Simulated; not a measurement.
# Ag2Fe2S4, PBE: a self-consistent calculation at fixed positions

Program: an electronic-structure code (development build), plane waves with its own PAW datasets. The cell is strained, with displaced atoms. It was generated, and needn't be a real material.

## Input

Lengths are in Å, energies in eV and positions fractional. Keys for the starting density, mixing and convergence are left out.

```yaml
crystal:
  lattice:
    - [-0.020575, 5.453831, 0.011866]
    - [5.402259, -0.020575, -0.023349]
    - [2.714135, 2.70479, -5.399298]
  atoms:
    - { symbol: Ag, position: [0.934362, 0.959158, 0.01289] }
    - { symbol: Ag, position: [0.75971, 0.269165, 0.475588] }
    - { symbol: Fe, position: [0.478008, 0.488293, 0.019641] }
    - { symbol: Fe, position: [0.195432, 0.721548, 0.475487] }
    - { symbol: S, position: [0.36286, 0.402641, 0.773923] }
    - { symbol: S, position: [0.586257, 0.090856, 0.213821] }
    - { symbol: S, position: [0.85892, 0.855808, 0.758132] }
    - { symbol: S, position: [0.189642, 0.627642, 0.243952] }
kpoints:
  mp_grid: { grid: [4, 4, 4], shift: [0.5, 0.0, 0.5] }
magnetization:
  spin_polarized: false
scf:
  occupations: { method: fermi_dirac }
  lower_state_search: "off"
hamiltonian:
  pseudopotentials: { kind: paw }
  xc: pbe
basis:
  ecutwfc: 420
```

## Result

- Free energy: -27748.8574 eV per cell, -3468.6072 eV per atom (its zero depends on the PAW datasets)
- Energy extrapolated to zero smearing: -27748.7243 eV per cell
- Valence electrons: 94
- k-points at the start of the run: 32
- Spin: not polarised

Electrons near each atom are the smooth valence density's integral over a sphere (radii in Å: Ag 1.40, Fe 1.40, S 1.32). The spheres may overlap, only waves up to 11 Å⁻¹ are summed, and the values aren't ionic charges.

| Atom | Electrons |
|---|---|
| Ag 1 | 18.44 |
| Ag 2 | 18.00 |
| Fe 3 | 16.10 |
| Fe 4 | 16.19 |
| S 5 | 5.30 |
| S 6 | 5.55 |
| S 7 | 5.55 |
| S 8 | 6.18 |

Long-wave Fourier components of the smooth valence density, as its integral over the cell times exp(-iG·r), in electrons:

| h k l | d, Å | Re | Im |
|---|---|---|---|
| 0 0 1 | 5.393 | 2.32 | -7.65 |
| 1 0 0 | 4.875 | 4.30 | 5.71 |
| 1 0 1 | 4.859 | -6.87 | 3.23 |
| 0 1 1 | 4.847 | 6.08 | 4.35 |
| 0 1 0 | 4.814 | -2.95 | 2.45 |
| 1 -1 0 | 3.853 | 0.13 | 2.29 |
| 1 1 1 | 3.824 | -0.68 | 2.80 |
| 1 -1 -1 | 3.149 | 48.2 | -6.58 |
| 1 1 2 | 3.124 | 44.1 | 6.55 |
| 1 -1 1 | 3.121 | 48.4 | 17.5 |
| 1 1 0 | 3.115 | 43.9 | 24.4 |
| 1 0 -1 | 3.008 | -4.12 | 0.73 |
| 0 1 2 | 3.005 | -1.77 | -1.74 |
| 1 0 2 | 2.996 | 6.61 | 9.24 |

This state isn't known to be the ground state.
